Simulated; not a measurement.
# Sm4Bi4, PBE: a self-consistent calculation at fixed positions

Program: an electronic-structure code (development build), plane waves with its own PAW datasets. The cell is strained, with displaced atoms. It was generated, and needn't be a real material.

## Input

Lengths are in Å, energies in eV and positions fractional. Keys for the starting density, mixing and convergence are left out.

```yaml
crystal:
  lattice:
    - [-3.166456, 3.189261, 6.399798]
    - [3.226587, -3.180117, 6.425291]
    - [3.163012, 3.151179, 0.017318]
  atoms:
    - { symbol: Sm, position: [0.000551, 0.000323, 0.032196] }
    - { symbol: Sm, position: [0.03643, 0.561655, 0.557863] }
    - { symbol: Sm, position: [0.47023, 0.032023, 0.55593] }
    - { symbol: Sm, position: [0.530234, 0.501251, 0.020417] }
    - { symbol: Bi, position: [0.217954, 0.257248, 0.038268] }
    - { symbol: Bi, position: [0.278907, 0.761939, 0.371321] }
    - { symbol: Bi, position: [0.72877, 0.240456, 0.553448] }
    - { symbol: Bi, position: [0.715591, 0.733048, 0.001403] }
kpoints:
  mp_grid: { grid: [3, 3, 4], shift: [0.5, 0.0, 0.5] }
magnetization:
  spin_polarized: false
scf:
  occupations: { method: fermi_dirac }
  lower_state_search: "off"
hamiltonian:
  pseudopotentials: { kind: paw }
  xc: pbe
basis:
  ecutwfc: 420
```

## Result

- Free energy: -82550.5300 eV per cell, -10318.8163 eV per atom (its zero depends on the PAW datasets)
- Energy extrapolated to zero smearing: -82548.8964 eV per cell
- Valence electrons: 124
- k-points at the start of the run: 18
- Spin: not polarised

Electrons near each atom are the smooth valence density's integral over a sphere (radii in Å: Sm 1.40, Bi 1.40). The spheres may overlap, only waves up to 11 Å⁻¹ are summed, and the values aren't ionic charges.

| Atom | Electrons |
|---|---|
| Sm 1 | 13.74 |
| Sm 2 | 13.68 |
| Sm 3 | 13.73 |
| Sm 4 | 13.87 |
| Bi 5 | 13.06 |
| Bi 6 | 13.18 |
| Bi 7 | 13.06 |
| Bi 8 | 13.10 |

Long-wave Fourier components of the smooth valence density, as its integral over the cell times exp(-iG·r), in electrons:

| h k l | d, Å | Re | Im |
|---|---|---|---|
| 0 1 0 | 7.400 | 0.53 | 2.47 |
| 1 0 0 | 7.361 | -4.28 | -3.11 |
| 1 1 0 | 6.412 | 2.41 | -1.59 |
| 1 -1 0 | 4.512 | 0.58 | -4.14 |
| 0 0 1 | 4.465 | 4.89 | -2.81 |
| 1 2 0 | 3.872 | 4.39 | -3.92 |
| 2 1 0 | 3.855 | -1.62 | 14.9 |
| 0 1 1 | 3.836 | 4.23 | 0.17 |
| 1 0 1 | 3.820 | -8.38 | 3.44 |
| 1 0 -1 | 3.815 | 13.3 | 4.10 |
| 0 1 -1 | 3.810 | -10.8 | 1.98 |
| 0 2 0 | 3.700 | -0.82 | -12.4 |
| 2 0 0 | 3.680 | 2.63 | -11.7 |
| 1 1 1 | 3.677 | -1.43 | -23.6 |

This state isn't known to be the ground state.
